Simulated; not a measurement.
# Ca2Al4, a composed functional: a self-consistent calculation at fixed positions

Program: an electronic-structure code (development build), plane waves with its own PAW datasets. The cell is a slab in vacuum. It was generated, and needn't be a real material.

## Input

Lengths are in Å, energies in eV and positions fractional. Keys for the starting density, mixing and convergence are left out.

```yaml
crystal:
  lattice:
    - [5.723378, 0.0, 0.0]
    - [-2.860454, 4.926938, 0.0]
    - [0.0, 0.0, 19.67988107]
  atoms:
    - { symbol: Ca, position: [0.100021, 0.39353, 0.56808682] }
    - { symbol: Ca, position: [0.421548, 0.080414, 0.50152807] }
    - { symbol: Al, position: [0.422529, 0.549025, 0.43806191] }
    - { symbol: Al, position: [0.963911, 0.07997, 0.43191318] }
    - { symbol: Al, position: [0.893948, 0.508415, 0.43937287] }
    - { symbol: Al, position: [0.718876, 0.635465, 0.55332821] }
kpoints:
  mp_grid: { grid: [4, 4, 1], shift: [0.0, 0.0, 0.0] }
magnetization:
  spin_polarized: false
scf:
  occupations: { method: gaussian, width: 0.0675 }
  lower_state_search: "off"
hamiltonian:
  pseudopotentials: { kind: paw }
  xc: { exchange: r2scan, correlation: pbesol }
efield:
  axis: 3
  dipole_correction: true
basis:
  ecutwfc: 500
```

## Result

- Free energy: -5817.7521 eV per cell, -969.6254 eV per atom (its zero depends on the PAW datasets)
- Energy extrapolated to zero smearing: -5817.7477 eV per cell
- Valence electrons: 32
- k-points at the start of the run: 10
- Spin: not polarised

Electrons near each atom are the smooth valence density's integral over a sphere (radii in Å: Ca 1.40, Al 1.40). The spheres may overlap, only waves up to 11 Å⁻¹ are summed, and the values aren't ionic charges.

| Atom | Electrons |
|---|---|
| Ca 1 | 8.43 |
| Ca 2 | 8.52 |
| Al 3 | 1.97 |
| Al 4 | 1.90 |
| Al 5 | 1.99 |
| Al 6 | 1.97 |

Long-wave Fourier components of the smooth valence density, as the integral over the cell of the density times exp(-iG·r), in electrons:

| h k l | d, Å | Re | Im |
|---|---|---|---|
| 0 0 1 | 19.680 | -29.5 | 1.69 |
| 0 0 2 | 9.840 | 22.8 | -3.18 |
| 0 0 3 | 6.560 | -14.6 | 4.22 |
| 1 0 0 | 4.950 | 0.36 | -5.67 |
| 1 -1 0 | 4.949 | -3.48 | 1.02 |
| 0 1 0 | 4.927 | -2.24 | -7.35 |
| 0 0 4 | 4.920 | 7.20 | -4.56 |
| 1 0 1 | 4.800 | 1.65 | 7.19 |
| 1 0 -1 | 4.800 | -1.17 | 3.72 |
| 1 -1 1 | 4.799 | 1.42 | -1.12 |
| 1 -1 -1 | 4.799 | 5.63 | 0.35 |
| 0 1 1 | 4.779 | 2.84 | 4.76 |
| 0 1 -1 | 4.779 | 0.12 | 9.13 |
| 1 0 2 | 4.422 | -4.41 | -7.93 |

This state isn't known to be the ground state.
